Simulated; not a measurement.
# Ag4GaCu, r2SCAN: a self-consistent calculation at fixed positions

Program: an electronic-structure code (development build), plane waves with its own PAW datasets. The cell is a known structure type with other elements put in, at an estimated volume. It was generated, and needn't be a real material.

## Input

Lengths are in Å, energies in eV and positions fractional. Keys for the starting density, mixing and convergence are left out.

```yaml
crystal:
  lattice:
    - [0.0, 4.93616, 0.0]
    - [4.93616, 0.0, 0.0]
    - [2.46808, 2.46808, -4.634553]
  atoms:
    - { symbol: Ag, position: [0.63705, 0.62495, 0.24778] }
    - { symbol: Ag, position: [0.37505, 0.88483, 0.75222] }
    - { symbol: Ag, position: [0.11517, 0.12727, 0.24778] }
    - { symbol: Ag, position: [0.87273, 0.36295, 0.75222] }
    - { symbol: Ga, position: [0.75, 0.25, 0.5] }
    - { symbol: Cu, position: [0.5, 0.5, 0.0] }
kpoints:
  mp_grid: { grid: [4, 4, 4], shift: [0.0, 0.0, 0.0] }
magnetization:
  spin_polarized: false
scf:
  occupations: { method: fermi_dirac }
  lower_state_search: "off"
hamiltonian:
  pseudopotentials: { kind: paw }
  xc: r2scan
basis:
  ecutwfc: 500
```

## Result

- Free energy: -40826.8006 eV per cell, -6804.4668 eV per atom (its zero depends on the PAW datasets)
- Energy extrapolated to zero smearing: -40826.7758 eV per cell
- Valence electrons: 108
- k-points at the start of the run: 14
- Spin: not polarised

Electrons near each atom are the smooth valence density's integral over a sphere (radii in Å: Ag 1.40, Ga 1.40, Cu 1.40). The spheres may overlap, only waves up to 11 Å⁻¹ are summed, and the values aren't ionic charges.

| Atom | Electrons |
|---|---|
| Ag 1 | 18.49 |
| Ag 2 | 18.49 |
| Ag 3 | 18.49 |
| Ag 4 | 18.49 |
| Ga 5 | 14.09 |
| Cu 6 | 19.97 |

Long-wave Fourier components of the smooth valence density, as its integral over the cell times exp(-iG·r), in electrons:

| h k l | d, Å | Re | Im |
|---|---|---|---|
| 0 0 1 | 4.635 | 6.77 | 0.00 |
| 0 1 0 | 4.357 | -15.3 | -12.4 |
| 0 1 1 | 4.357 | -15.3 | 12.4 |
| 1 0 0 | 4.357 | -15.3 | 12.4 |
| 1 0 1 | 4.357 | -15.3 | -12.4 |
| 1 1 1 | 3.490 | 5.70 | 0.00 |
| 1 -1 0 | 3.490 | 5.70 | 0.00 |
| 1 1 0 | 2.788 | 22.8 | -47.5 |
| 1 1 2 | 2.788 | 22.8 | 47.5 |
| 1 -1 1 | 2.788 | 22.8 | -47.5 |
| 1 -1 -1 | 2.788 | 22.8 | 47.5 |
| 0 1 2 | 2.619 | -14.5 | -7.04 |
| 0 1 -1 | 2.619 | -14.5 | 7.04 |
| 1 0 2 | 2.619 | -14.5 | 7.04 |

This state isn't known to be the ground state.
